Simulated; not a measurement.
# C4N3H5, revPBE0: a self-consistent calculation at fixed positions

Program: an electronic-structure code (development build), plane waves with its own PAW datasets. The system is an isolated atom, molecule or cluster in a periodic box.

## Input

Lengths are in Å, energies in eV and positions fractional. Keys for the starting density, mixing and convergence are left out.

```yaml
crystal:
  lattice:
    - [14.980451, 0.0, 0.0]
    - [0.0, 13.503187, 0.0]
    - [0.0, 0.0, 15.282435]
  atoms:
    - { symbol: C, position: [0.410956347, 0.497602271, 0.406038823] }
    - { symbol: C, position: [0.495816393, 0.453230675, 0.402454761] }
    - { symbol: C, position: [0.559552355, 0.481562472, 0.462998053] }
    - { symbol: C, position: [0.538129419, 0.553248796, 0.527107124] }
    - { symbol: "N", position: [0.454073958, 0.590157274, 0.526975879] }
    - { symbol: "N", position: [0.394501524, 0.563920621, 0.469216651] }
    - { symbol: "N", position: [0.604414312, 0.585303593, 0.590005609] }
    - { symbol: H, position: [0.359674848, 0.476332421, 0.361965836] }
    - { symbol: H, position: [0.510462805, 0.399023692, 0.352567596] }
    - { symbol: H, position: [0.625036403, 0.450165144, 0.461224092] }
    - { symbol: H, position: [0.640325152, 0.522322221, 0.605406062] }
    - { symbol: H, position: [0.569201421, 0.600976308, 0.647432404] }
kpoints:
  mp_grid: { grid: [1, 1, 1], shift: [0, 0, 0] }
magnetization:
  spin_polarized: false
scf:
  occupations: { method: fermi_dirac }
hamiltonian:
  pseudopotentials: { kind: paw }
  xc: revpbe0
basis:
  ecutwfc: 420
```

## Result

- Free energy: -2240.0142 eV per cell, -186.6678 eV per atom (its zero depends on the PAW datasets)
- Valence electrons: 36
- k-points at the start of the run: 1
- Spin: not polarised

Electrons near each atom are the smooth valence density's integral over a sphere (radii in Å: C 1.06, N 1.02, H 0.66). The spheres may overlap, only waves up to 11 Å⁻¹ are summed, and the values aren't ionic charges.

| Atom | Electrons |
|---|---|
| C 1 | 4.85 |
| C 2 | 4.70 |
| C 3 | 4.72 |
| C 4 | 4.88 |
| N 5 | 5.56 |
| N 6 | 5.56 |
| N 7 | 5.43 |
| H 8 | 0.91 |
| H 9 | 0.89 |
| H 10 | 0.90 |
| H 11 | 0.94 |
| H 12 | 0.91 |

Long-wave Fourier components of the smooth valence density, as its integral over the cell times exp(-iG·r), in electrons:

| h k l | d, Å | Re | Im |
|---|---|---|---|
| 0 0 1 | 15.282 | -31.6 | -2.49 |
| 1 0 0 | 14.980 | -30.9 | -0.27 |
| 0 1 0 | 13.503 | -32.3 | 6.64 |
| 1 0 1 | 10.698 | 23.2 | 2.82 |
| 1 0 -1 | 10.698 | 31.1 | -1.98 |
| 0 1 1 | 10.119 | 24.9 | -3.51 |
| 0 1 -1 | 10.119 | 31.8 | -9.06 |
| 1 1 0 | 10.030 | 27.8 | -5.06 |
| 1 -1 0 | 10.030 | 27.7 | 5.82 |
| 1 1 1 | 8.385 | -18.1 | 0.96 |
| 1 1 -1 | 8.385 | -31.4 | 8.57 |
| 1 -1 1 | 8.385 | -23.5 | -7.06 |
| 1 -1 -1 | 8.385 | -24.5 | -4.25 |
| 0 0 2 | 7.641 | 20.7 | 3.59 |

This state isn't known to be the ground state.
